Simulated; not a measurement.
# Rb2Gd2S4, a composed functional: a self-consistent calculation at fixed positions

Program: an electronic-structure code (development build), plane waves with its own PAW datasets. The cell is a known structure type with other elements put in, then strained and with its atoms displaced. It was generated, and needn't be a real material.

## Input

Lengths are in Å, energies in eV and positions fractional. Keys for the starting density, mixing and convergence are left out.

```yaml
crystal:
  lattice:
    - [2.113471, 3.660598, 0.000166]
    - [-2.113433, 3.660576, -4.8e-05]
    - [0.000831, 0.000265, 16.449041]
  atoms:
    - { symbol: Rb, position: [0.35508, 0.324831, 0.24786] }
    - { symbol: Rb, position: [0.659917, 0.656326, 0.745675] }
    - { symbol: Gd, position: [0.010647, 0.994096, 0.004966] }
    - { symbol: Gd, position: [0.994595, 0.982844, 0.499526] }
    - { symbol: S, position: [0.345226, 0.299421, 0.593836] }
    - { symbol: S, position: [0.662549, 0.679582, 0.09681] }
    - { symbol: S, position: [0.295358, 0.349106, 0.906578] }
    - { symbol: S, position: [0.669888, 0.673855, 0.397417] }
kpoints:
  mp_grid: { grid: [5, 5, 2], shift: [0.0, 0.0, 0.0] }
magnetization:
  spin_polarized: false
scf:
  occupations: { method: fermi_dirac }
  lower_state_search: "off"
hamiltonian:
  pseudopotentials: { kind: paw }
  xc: { exchange: { pbe: 0.3, rpbe: 0.7 }, correlation: lyp }
basis:
  ecutwfc: 420
```

## Result

- Free energy: -28830.1709 eV per cell, -3603.7714 eV per atom (its zero depends on the PAW datasets)
- Energy extrapolated to zero smearing: -28829.8257 eV per cell
- Valence electrons: 78
- k-points at the start of the run: 26
- Spin: not polarised

Electrons near each atom are the smooth valence density's integral over a sphere (radii in Å: Rb 1.40, Gd 1.40, S 1.32). The spheres may overlap, only waves up to 11 Å⁻¹ are summed, and the values aren't ionic charges.

| Atom | Electrons |
|---|---|
| Rb 1 | 7.45 |
| Rb 2 | 7.44 |
| Gd 3 | 15.68 |
| Gd 4 | 15.67 |
| S 5 | 5.32 |
| S 6 | 5.33 |
| S 7 | 5.28 |
| S 8 | 5.28 |

Long-wave Fourier components of the smooth valence density, as its integral over the cell times exp(-iG·r), in electrons:

| h k l | d, Å | Re | Im |
|---|---|---|---|
| 0 0 1 | 16.449 | 0.01 | -0.98 |
| 0 0 2 | 8.225 | 24.7 | -1.41 |
| 0 0 3 | 5.483 | 0.77 | -1.17 |
| 0 0 4 | 4.112 | 24.7 | -0.99 |
| 1 0 0 | 3.661 | 11.5 | -0.33 |
| 1 1 0 | 3.661 | 11.2 | 0.96 |
| 0 1 0 | 3.661 | 12.4 | 1.54 |
| 1 0 1 | 3.573 | -0.59 | -1.36 |
| 0 1 -1 | 3.573 | 0.93 | 0.35 |
| 1 1 1 | 3.573 | 2.85 | -2.37 |
| 1 1 -1 | 3.573 | -2.62 | -1.53 |
| 1 0 -1 | 3.573 | 1.97 | -2.17 |
| 0 1 1 | 3.573 | -2.27 | -1.31 |
| 1 0 2 | 3.344 | 26.6 | -0.57 |

This state isn't known to be the ground state.
